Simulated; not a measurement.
# Ir2Tm, PBE: a self-consistent calculation at fixed positions

Program: an electronic-structure code (development build), plane waves with its own PAW datasets. The cell is a crystal's, with a point defect. It was generated, and needn't be a real material.

## Input

Lengths are in Å, energies in eV and positions fractional. Keys for the starting density, mixing and convergence are left out.

```yaml
crystal:
  lattice:
    - [3.251828, 0.086033, -3.332789]
    - [0.012417, 3.361813, -0.073616]
    - [3.314314, -0.061198, 3.395274]
  atoms:
    - { symbol: Ir, position: [0.992699, 0.463768, 0.53477], spin: 1.0 }
    - { symbol: Ir, position: [0.506437, 0.475112, 0.002654], spin: 1.0 }
    - { symbol: Tm, position: [0.994238, 0.031855, 0.011886], spin: 2.0 }
kpoints:
  mp_grid: { grid: [4, 5, 4], shift: [0.5, 0.5, 0.0] }
magnetization:
  spin_polarized: true
scf:
  occupations: { method: fermi_dirac }
hamiltonian:
  pseudopotentials: { kind: paw }
  xc: pbe
basis:
  ecutwfc: 420
```

## Result

- Free energy: -36779.4277 eV per cell, -12259.8092 eV per atom (its zero depends on the PAW datasets)
- Energy extrapolated to zero smearing: -36779.2874 eV per cell
- Valence electrons: 57
- k-points at the start of the run: 40
- Spin: collinear
- Total spin moment of the cell: about 2.3 μB

Electrons near each atom are the smooth valence density's integral over a sphere (radii in Å: Ir 1.40, Tm 1.40). The spheres may overlap, only waves up to 11 Å⁻¹ are summed, and the values aren't ionic charges. The spin moments are the program's own, from other spheres that don't overlap.

| Atom | Electrons | Spin moment, μB |
|---|---|---|
| Ir 1 | 15.61 | 0.35 |
| Ir 2 | 15.64 | 0.30 |
| Tm 3 | 21.03 | 1.64 |

Long-wave Fourier components of the smooth valence density, as its integral over the cell times exp(-iG·r), in electrons:

| h k l | d, Å | Re | Im |
|---|---|---|---|
| 0 0 1 | 4.742 | 19.4 | 1.31 |
| 1 0 0 | 4.653 | 19.0 | 1.87 |
| 1 0 -1 | 3.361 | -4.96 | -0.77 |
| 0 1 0 | 3.359 | -5.14 | -7.55 |
| 1 0 1 | 3.283 | -4.83 | 1.88 |
| 0 1 -1 | 2.774 | 14.0 | 0.47 |
| 1 1 0 | 2.772 | 15.0 | -3.88 |
| 0 1 1 | 2.709 | 14.2 | -5.19 |
| 1 -1 0 | 2.678 | 14.1 | 3.31 |
| 1 1 -1 | 2.430 | 28.1 | 3.49 |
| 0 0 2 | 2.371 | 27.6 | -5.42 |
| 1 1 1 | 2.357 | 27.8 | -1.99 |
| 1 -1 1 | 2.338 | 27.0 | -2.32 |
| 2 0 0 | 2.326 | 27.8 | 1.03 |

This state isn't known to be the ground state. An open f shell has many self-consistent states, and a run often ends in a higher one.
